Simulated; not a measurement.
# O8P2In2, LDA with spin-orbit coupling: a self-consistent calculation at fixed positions

Program: an electronic-structure code (development build), plane waves with its own PAW datasets. The cell is strained, with displaced atoms. It was generated, and needn't be a real material.

## Input

Lengths are in Å, energies in eV and positions fractional. Keys for the starting density, mixing and convergence are left out.

```yaml
crystal:
  lattice:
    - [2.670674, 3.90975, -0.010073]
    - [2.639897, -3.888942, 0.004608]
    - [0.006968, 0.012654, -6.793379]
  atoms:
    - { symbol: O, position: [0.69314, 0.725017, 0.75678] }
    - { symbol: O, position: [0.277537, 0.240858, 0.251987] }
    - { symbol: O, position: [0.739408, 0.720062, 0.225018] }
    - { symbol: O, position: [0.216628, 0.237442, 0.768105] }
    - { symbol: P, position: [0.369844, 0.641616, 0.73325] }
    - { symbol: P, position: [0.649072, 0.336866, 0.226444] }
    - { symbol: In, position: [0.033961, 0.001117, 0.97084] }
    - { symbol: In, position: [0.9604, 0.977202, 0.498284] }
    - { symbol: O, position: [0.215565, 0.734132, 0.925586] }
    - { symbol: O, position: [0.812069, 0.300422, 0.451781] }
    - { symbol: O, position: [0.79723, 0.307556, 0.060138] }
    - { symbol: O, position: [0.26109, 0.760444, 0.564485] }
kpoints:
  mp_grid: { grid: [4, 4, 3], shift: [0.5, 0.5, 0.0] }
magnetization:
  noncollinear: true
  spin_orbit: true
scf:
  occupations: { method: fermi_dirac }
hamiltonian:
  pseudopotentials: { kind: paw_fr }
  xc: lda
basis:
  ecutwfc: 420
```

## Result

- Free energy: -16810.8620 eV per cell, -1400.9052 eV per atom (its zero depends on the PAW datasets)
- Energy extrapolated to zero smearing: -16810.8620 eV per cell
- Valence electrons: 84
- k-points at the start of the run: 24
- Spin: spinor wavefunctions, with every site's spin moment under 0.01 μB

Electrons near each atom are the smooth valence density's integral over a sphere (radii in Å: O 0.95, P 1.39, In 1.40). The spheres may overlap, only waves up to 11 Å⁻¹ are summed, and the values aren't ionic charges.

| Atom | Electrons |
|---|---|
| O 1 | 5.99 |
| O 2 | 5.73 |
| O 3 | 5.73 |
| O 4 | 5.86 |
| P 5 | 9.40 |
| P 6 | 8.73 |
| In 7 | 12.54 |
| In 8 | 11.74 |
| O 9 | 5.95 |
| O 10 | 5.73 |
| O 11 | 6.06 |
| O 12 | 5.97 |

Long-wave Fourier components of the smooth valence density, as the integral over the cell of the density times exp(-iG·r), in electrons:

| h k l | d, Å | Re | Im |
|---|---|---|---|
| 0 0 1 | 6.793 | 1.43 | 2.92 |
| 1 0 0 | 4.405 | 17.5 | -0.17 |
| 0 1 0 | 4.373 | 11.1 | 1.58 |
| 1 -1 0 | 3.899 | 16.0 | -1.36 |
| 1 0 1 | 3.703 | 12.0 | -1.87 |
| 1 0 -1 | 3.690 | -10.4 | -3.78 |
| 0 1 -1 | 3.678 | 9.73 | -3.74 |
| 0 1 1 | 3.677 | -12.0 | 1.38 |
| 0 0 2 | 3.397 | 6.93 | 2.10 |
| 1 -1 1 | 3.387 | -4.84 | -3.11 |
| 1 -1 -1 | 3.376 | 7.52 | -5.07 |
| 1 0 2 | 2.695 | 21.8 | 5.37 |
| 1 0 -2 | 2.685 | 14.8 | -2.75 |
| 0 1 -2 | 2.683 | 12.0 | -2.54 |

This state isn't known to be the ground state.
